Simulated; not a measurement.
# Ca8F15N, r2SCAN: a self-consistent calculation at fixed positions

Program: an electronic-structure code (development build), plane waves with its own PAW datasets. The cell is a crystal's, with a point defect. It was generated, and needn't be a real material.

## Input

Lengths are in Å, energies in eV and positions fractional. Keys for the starting density, mixing and convergence are left out.

```yaml
crystal:
  lattice:
    - [0.0, 5.45320295, 5.45320295]
    - [5.45320295, 0.0, 5.45320295]
    - [5.45320295, 5.45320295, 0.0]
  atoms:
    - { symbol: Ca, position: [0.005347328, 0.005347328, 0.005347328] }
    - { symbol: Ca, position: [0.005347328, 0.005347328, 0.483958017] }
    - { symbol: Ca, position: [0.005347328, 0.483958017, 0.005347328] }
    - { symbol: Ca, position: [0.0, 0.5, 0.5] }
    - { symbol: Ca, position: [0.483958017, 0.005347328, 0.005347328] }
    - { symbol: Ca, position: [0.5, 0.0, 0.5] }
    - { symbol: Ca, position: [0.5, 0.5, 0.0] }
    - { symbol: Ca, position: [0.5, 0.5, 0.5] }
    - { symbol: F, position: [0.125, 0.125, 0.125] }
    - { symbol: F, position: [0.125, 0.125, 0.625] }
    - { symbol: F, position: [0.125, 0.625, 0.125] }
    - { symbol: F, position: [0.125, 0.625, 0.625] }
    - { symbol: F, position: [0.625, 0.125, 0.125] }
    - { symbol: F, position: [0.625, 0.125, 0.625] }
    - { symbol: F, position: [0.625, 0.625, 0.125] }
    - { symbol: F, position: [0.625, 0.625, 0.625] }
    - { symbol: F, position: [0.375, 0.375, 0.375] }
    - { symbol: F, position: [0.375, 0.375, 0.875] }
    - { symbol: F, position: [0.375, 0.875, 0.375] }
    - { symbol: F, position: [0.375, 0.875, 0.875] }
    - { symbol: F, position: [0.875, 0.375, 0.375] }
    - { symbol: F, position: [0.875, 0.375, 0.875] }
    - { symbol: F, position: [0.875, 0.875, 0.375] }
    - { symbol: "N", position: [0.875, 0.875, 0.875], spin: 2.0 }
kpoints:
  mp_grid: { grid: [3, 3, 3], shift: [0.0, 0.0, 0.0] }
magnetization:
  spin_polarized: true
scf:
  occupations: { method: fermi_dirac }
hamiltonian:
  pseudopotentials: { kind: paw }
  xc: r2scan
basis:
  ecutwfc: 500
```

## Result

- Free energy: -27153.8816 eV per cell, -1131.4117 eV per atom (its zero depends on the PAW datasets)
- Energy extrapolated to zero smearing: -27153.8810 eV per cell
- Valence electrons: 190
- k-points at the start of the run: 14 (the crystal's symmetry wasn't imposed)
- Spin: collinear
- Total spin moment of the cell: about 2.0 μB

Electrons near each atom are the smooth valence density's integral over a sphere (radii in Å: Ca 1.40, F 0.96, N 1.02). The spheres may overlap, only waves up to 11 Å⁻¹ are summed, and the values aren't ionic charges. The spin moments are the program's own, from other spheres that don't overlap.

| Atom | Electrons | Spin moment, μB |
|---|---|---|
| Ca 1 | 8.53 | 0.01 |
| Ca 2 | 8.53 | 0.01 |
| Ca 3 | 8.53 | 0.01 |
| Ca 4 | 8.49 | 0.00 |
| Ca 5 | 8.53 | 0.01 |
| Ca 6 | 8.49 | 0.00 |
| Ca 7 | 8.49 | 0.00 |
| Ca 8 | 8.49 | 0.00 |
| F 9 | 6.80 | 0.01 |
| F 10 | 6.76 | 0.02 |
| F 11 | 6.76 | 0.02 |
| F 12 | 6.77 | 0.00 |
| F 13 | 6.77 | 0.00 |
| F 14 | 6.76 | 0.02 |
| F 15 | 6.76 | 0.02 |
| F 16 | 6.77 | 0.00 |
| F 17 | 6.77 | 0.00 |
| F 18 | 6.77 | 0.00 |
| F 19 | 6.77 | 0.00 |
| F 20 | 6.77 | 0.00 |
| F 21 | 6.77 | 0.00 |
| F 22 | 6.77 | 0.00 |
| F 23 | 6.77 | 0.00 |
| N 24 | 4.46 | 1.59 |

Long-wave Fourier components of the smooth valence density, as its integral over the cell times exp(-iG·r), in electrons:

| h k l | d, Å | Re | Im |
|---|---|---|---|
| 0 0 1 | 6.297 | -1.44 | -3.09 |
| 0 1 0 | 6.297 | -1.44 | -3.09 |
| 1 0 0 | 6.297 | -1.44 | -3.09 |
| 1 1 1 | 6.297 | 1.44 | -3.09 |
| 0 1 1 | 5.453 | 0.00 | -4.25 |
| 1 0 1 | 5.453 | 0.00 | -4.09 |
| 1 1 0 | 5.453 | 0.00 | -4.09 |
| 0 1 -1 | 3.856 | -1.94 | 0.00 |
| 1 0 -1 | 3.856 | -2.10 | 0.00 |
| 1 1 2 | 3.856 | 2.10 | 0.00 |
| 1 2 1 | 3.856 | 2.10 | 0.00 |
| 1 -1 0 | 3.856 | -2.10 | 0.00 |
| 2 1 1 | 3.856 | 1.94 | 0.00 |
| 0 1 2 | 3.288 | 1.51 | -2.05 |

This state isn't known to be the ground state.
